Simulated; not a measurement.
# Tl4Se4, r2SCAN: a self-consistent calculation at fixed positions

Program: an electronic-structure code (development build), plane waves with its own PAW datasets. The cell is strained, with displaced atoms. It was generated, and needn't be a real material.

## Input

Lengths are in Å, energies in eV and positions fractional. Keys for the starting density, mixing and convergence are left out.

```yaml
crystal:
  lattice:
    - [-4.071532, 4.083051, 3.559954]
    - [3.997987, -4.041915, 3.428562]
    - [4.041892, 4.012276, -3.512824]
  atoms:
    - { symbol: Tl, position: [0.217257, 0.222536, 0.966179] }
    - { symbol: Tl, position: [0.730811, 0.754281, 0.021751] }
    - { symbol: Tl, position: [0.714232, 0.19916, 0.483025] }
    - { symbol: Tl, position: [0.239456, 0.749302, 0.468675] }
    - { symbol: Se, position: [0.640809, 0.191093, 0.863752] }
    - { symbol: Se, position: [0.185215, 0.34576, 0.485275] }
    - { symbol: Se, position: [0.328459, 0.811155, 0.132392] }
    - { symbol: Se, position: [0.836493, 0.698656, 0.457982] }
kpoints:
  mp_grid: { grid: [4, 4, 3], shift: [0.0, 0.0, 0.0] }
magnetization:
  spin_polarized: false
scf:
  occupations: { method: tetrahedron }
  lower_state_search: "off"
hamiltonian:
  pseudopotentials: { kind: paw }
  xc: r2scan
basis:
  ecutwfc: 500
```

## Result

- Free energy: -67749.0034 eV per cell, -8468.6254 eV per atom (its zero depends on the PAW datasets)
- Valence electrons: 116
- k-points at the start of the run: 26
- Spin: not polarised

Electrons near each atom are the smooth valence density's integral over a sphere (radii in Å: Tl 1.40, Se 1.40). The spheres may overlap, only waves up to 11 Å⁻¹ are summed, and the values aren't ionic charges.

| Atom | Electrons |
|---|---|
| Tl 1 | 11.15 |
| Tl 2 | 11.18 |
| Tl 3 | 11.27 |
| Tl 4 | 11.41 |
| Se 5 | 14.94 |
| Se 6 | 14.95 |
| Se 7 | 15.09 |
| Se 8 | 14.98 |

Long-wave Fourier components of the smooth valence density, as the integral over the cell of the density times exp(-iG·r), in electrons:

| h k l | d, Å | Re | Im |
|---|---|---|---|
| 1 -1 0 | 5.724 | -10.8 | 0.57 |
| 0 0 1 | 5.684 | -9.03 | -7.14 |
| 1 0 -1 | 5.329 | -7.57 | 3.95 |
| 1 0 0 | 5.320 | -3.41 | -2.42 |
| 0 1 -1 | 5.259 | -8.39 | -3.10 |
| 0 1 0 | 5.220 | 3.12 | 2.33 |
| 1 -1 1 | 4.047 | 6.26 | -0.92 |
| 1 -1 -1 | 4.019 | 1.01 | -2.46 |
| 1 1 -1 | 3.494 | 15.0 | -12.6 |
| 2 -1 0 | 3.244 | 38.5 | 3.32 |
| 2 -1 -1 | 3.239 | -26.9 | 3.22 |
| 1 0 -2 | 3.211 | 25.9 | -4.15 |
| 1 0 1 | 3.205 | -27.4 | -2.61 |
| 0 1 -2 | 3.202 | -27.7 | 3.30 |

This state isn't known to be the ground state.
